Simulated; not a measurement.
# Mg3Bi4Ca2, r2SCAN: a self-consistent calculation at fixed positions

Program: an electronic-structure code (development build), plane waves with its own PAW datasets. The cell is a crystal's, with a point defect. It was generated, and needn't be a real material.

## Input

Lengths are in Å, energies in eV and positions fractional. Keys for the starting density, mixing and convergence are left out.

```yaml
crystal:
  lattice:
    - [6.878322, 3.989293, -0.019779]
    - [-2.379738, 4.139918, 0.02244]
    - [-0.034275, 0.022283, 7.512384]
  atoms:
    - { symbol: Mg, position: [0.169534, 0.494711, 0.651963] }
    - { symbol: Mg, position: [0.68718, 0.964519, 0.640243] }
    - { symbol: Mg, position: [0.329155, 0.051089, 0.362581] }
    - { symbol: Bi, position: [0.174349, 0.510393, 0.252541] }
    - { symbol: Bi, position: [0.652875, 0.012151, 0.248014] }
    - { symbol: Bi, position: [0.319895, 0.027187, 0.75297] }
    - { symbol: Bi, position: [0.838813, 0.509744, 0.731552] }
    - { symbol: Ca, position: [0.978585, 0.016645, 0.965083] }
    - { symbol: Ca, position: [0.486342, 0.47133, 0.011745] }
kpoints:
  mp_grid: { grid: [3, 4, 3], shift: [0.5, 0.5, 0.5] }
magnetization:
  spin_polarized: false
scf:
  occupations: { method: cold, width: 0.0265 }
  lower_state_search: "off"
hamiltonian:
  pseudopotentials: { kind: paw }
  xc: r2scan
basis:
  ecutwfc: 500
```

## Result

- Free energy: -59070.3069 eV per cell, -6563.3674 eV per atom (its zero depends on the PAW datasets)
- Energy extrapolated to zero smearing: -59070.3068 eV per cell
- Valence electrons: 110
- k-points at the start of the run: 18
- Spin: not polarised

Electrons near each atom are the smooth valence density's integral over a sphere (radii in Å: Mg 1.40, Bi 1.40, Ca 1.40). The spheres may overlap, only waves up to 11 Å⁻¹ are summed, and the values aren't ionic charges.

| Atom | Electrons |
|---|---|
| Mg 1 | 9.00 |
| Mg 2 | 8.92 |
| Mg 3 | 9.00 |
| Bi 4 | 13.01 |
| Bi 5 | 12.96 |
| Bi 6 | 13.12 |
| Bi 7 | 13.13 |
| Ca 8 | 8.37 |
| Ca 9 | 8.40 |

Long-wave Fourier components of the smooth valence density, as its integral over the cell times exp(-iG·r), in electrons:

| h k l | d, Å | Re | Im |
|---|---|---|---|
| 1 0 0 | 7.951 | -3.70 | -8.99 |
| 0 0 1 | 7.512 | -1.24 | 8.75 |
| 1 0 -1 | 5.474 | 7.25 | -5.49 |
| 1 0 1 | 5.447 | -4.99 | 12.4 |
| 0 1 0 | 4.775 | 7.59 | -4.60 |
| 1 1 0 | 4.101 | -22.6 | 11.3 |
| 1 -1 0 | 4.087 | -12.6 | 5.68 |
| 0 1 1 | 4.047 | -5.56 | -5.67 |
| 0 1 -1 | 4.012 | -1.64 | 2.86 |
| 2 0 0 | 3.976 | -21.3 | -3.41 |
| 0 0 2 | 3.756 | -31.8 | -7.14 |
| 1 1 1 | 3.608 | 39.9 | -5.49 |
| 1 -1 -1 | 3.606 | 0.93 | -4.11 |
| 1 1 -1 | 3.591 | 3.19 | 2.02 |

This state isn't known to be the ground state.
